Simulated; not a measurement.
# Tm2SO2, PBE: a self-consistent calculation at fixed positions

Program: an electronic-structure code (development build), plane waves with its own PAW datasets. The cell is strained, with displaced atoms. It was generated, and needn't be a real material.

## Input

Lengths are in Å, energies in eV and positions fractional. Keys for the starting density, mixing and convergence are left out.

```yaml
crystal:
  lattice:
    - [3.660241, 0.108691, -0.012935]
    - [-1.735991, 3.19022, 0.008556]
    - [-0.02257, 0.004207, 6.585849]
  atoms:
    - { symbol: Tm, position: [0.374522, 0.680355, 0.276445] }
    - { symbol: Tm, position: [0.647106, 0.29329, 0.730897] }
    - { symbol: S, position: [0.971352, 0.968216, 0.027683] }
    - { symbol: O, position: [0.227941, 0.591477, 0.574825] }
    - { symbol: O, position: [0.688354, 0.334049, 0.361584] }
kpoints:
  mp_grid: { grid: [6, 6, 3], shift: [0.0, 0.0, 0.5] }
magnetization:
  spin_polarized: false
scf:
  occupations: { method: gaussian, width: 0.0757 }
  lower_state_search: "off"
hamiltonian:
  pseudopotentials: { kind: paw }
  xc: pbe
basis:
  ecutwfc: 420
```

## Result

- Free energy: -27866.1322 eV per cell, -5573.2264 eV per atom (its zero depends on the PAW datasets)
- Energy extrapolated to zero smearing: -27866.0943 eV per cell
- Valence electrons: 64
- k-points at the start of the run: 56
- Spin: not polarised

Electrons near each atom are the smooth valence density's integral over a sphere (radii in Å: Tm 1.40, S 1.32, O 0.95). The spheres may overlap, only waves up to 11 Å⁻¹ are summed, and the values aren't ionic charges.

| Atom | Electrons |
|---|---|
| Tm 1 | 21.31 |
| Tm 2 | 20.89 |
| S 3 | 5.45 |
| O 4 | 5.70 |
| O 5 | 5.69 |

Long-wave Fourier components of the smooth valence density, as the integral over the cell of the density times exp(-iG·r), in electrons:

| h k l | d, Å | Re | Im |
|---|---|---|---|
| 0 0 1 | 6.586 | -9.65 | -2.58 |
| 0 0 2 | 3.293 | -26.8 | 1.25 |
| 1 0 0 | 3.267 | -19.7 | 1.70 |
| 0 1 0 | 3.240 | -14.8 | -1.89 |
| 1 -1 0 | 3.107 | -18.3 | 2.06 |
| 1 0 -1 | 2.933 | 23.9 | -0.56 |
| 1 0 1 | 2.920 | -11.9 | 4.73 |
| 0 1 1 | 2.909 | 33.5 | 2.22 |
| 0 1 -1 | 2.906 | -15.8 | -1.60 |
| 1 -1 -1 | 2.817 | -13.3 | 2.06 |
| 1 -1 1 | 2.803 | 30.3 | -5.31 |
| 1 0 -2 | 2.326 | 19.1 | -0.49 |
| 1 0 2 | 2.313 | 17.7 | -7.22 |
| 0 1 2 | 2.312 | 6.48 | 2.31 |

This state isn't known to be the ground state. Spin polarisation was switched off, and a magnetic state may lie much lower.
